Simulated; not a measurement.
# Ti3Hg, PBE: a self-consistent calculation at fixed positions

Program: an electronic-structure code (development build), plane waves with its own PAW datasets. The cell matches entry 1522698 of the Crystallography Open Database, at 0.997 times its volume per atom.

## Input

Lengths are in Å, energies in eV and positions fractional. Keys for the starting density, mixing and convergence are left out.

```yaml
crystal:
  lattice:
    - [4.160689, 0.0, 0.0]
    - [0.0, 4.160689, 0.0]
    - [0.0, 0.0, 4.160689]
  atoms:
    - { symbol: Ti, position: [0.0, 0.5, 0.5] }
    - { symbol: Ti, position: [0.5, 0.0, 0.5] }
    - { symbol: Ti, position: [0.5, 0.5, 0.0] }
    - { symbol: Hg, position: [0.0, 0.0, 0.0] }
kpoints:
  mp_grid: { grid: [4, 4, 4], shift: [0.5, 0.5, 0.5] }
magnetization:
  spin_polarized: false
scf:
  occupations: { method: fermi_dirac }
  lower_state_search: "off"
hamiltonian:
  pseudopotentials: { kind: paw }
  xc: pbe
basis:
  ecutwfc: 420
```

## Result

- Free energy: -21312.7338 eV per cell, -5328.1834 eV per atom (its zero depends on the PAW datasets)
- Energy extrapolated to zero smearing: -21312.6398 eV per cell
- Valence electrons: 56
- k-points at the start of the run: 4
- Spin: not polarised

Electrons near each atom are the smooth valence density's integral over a sphere (radii in Å: Ti 1.40, Hg 1.40). The spheres may overlap, only waves up to 11 Å⁻¹ are summed, and the values aren't ionic charges.

| Atom | Electrons |
|---|---|
| Ti 1 | 10.84 |
| Ti 2 | 10.84 |
| Ti 3 | 10.84 |
| Hg 4 | 18.87 |

Long-wave Fourier components of the smooth valence density, as its integral over the cell times exp(-iG·r), in electrons:

| h k l | d, Å | Re | Im |
|---|---|---|---|
| 0 0 1 | 4.161 | 6.38 | 0.00 |
| 0 1 0 | 4.161 | 6.38 | 0.00 |
| 1 0 0 | 4.161 | 6.38 | 0.00 |
| 0 1 1 | 2.942 | 5.17 | 0.00 |
| 0 1 -1 | 2.942 | 5.17 | 0.00 |
| 1 0 1 | 2.942 | 5.17 | 0.00 |
| 1 0 -1 | 2.942 | 5.17 | 0.00 |
| 1 1 0 | 2.942 | 5.17 | 0.00 |
| 1 -1 0 | 2.942 | 5.17 | 0.00 |
| 1 1 1 | 2.402 | 27.7 | 0.00 |
| 1 1 -1 | 2.402 | 27.7 | 0.00 |
| 1 -1 1 | 2.402 | 27.7 | 0.00 |
| 1 -1 -1 | 2.402 | 27.7 | 0.00 |
| 0 0 2 | 2.080 | 23.3 | 0.00 |

This state isn't known to be the ground state.
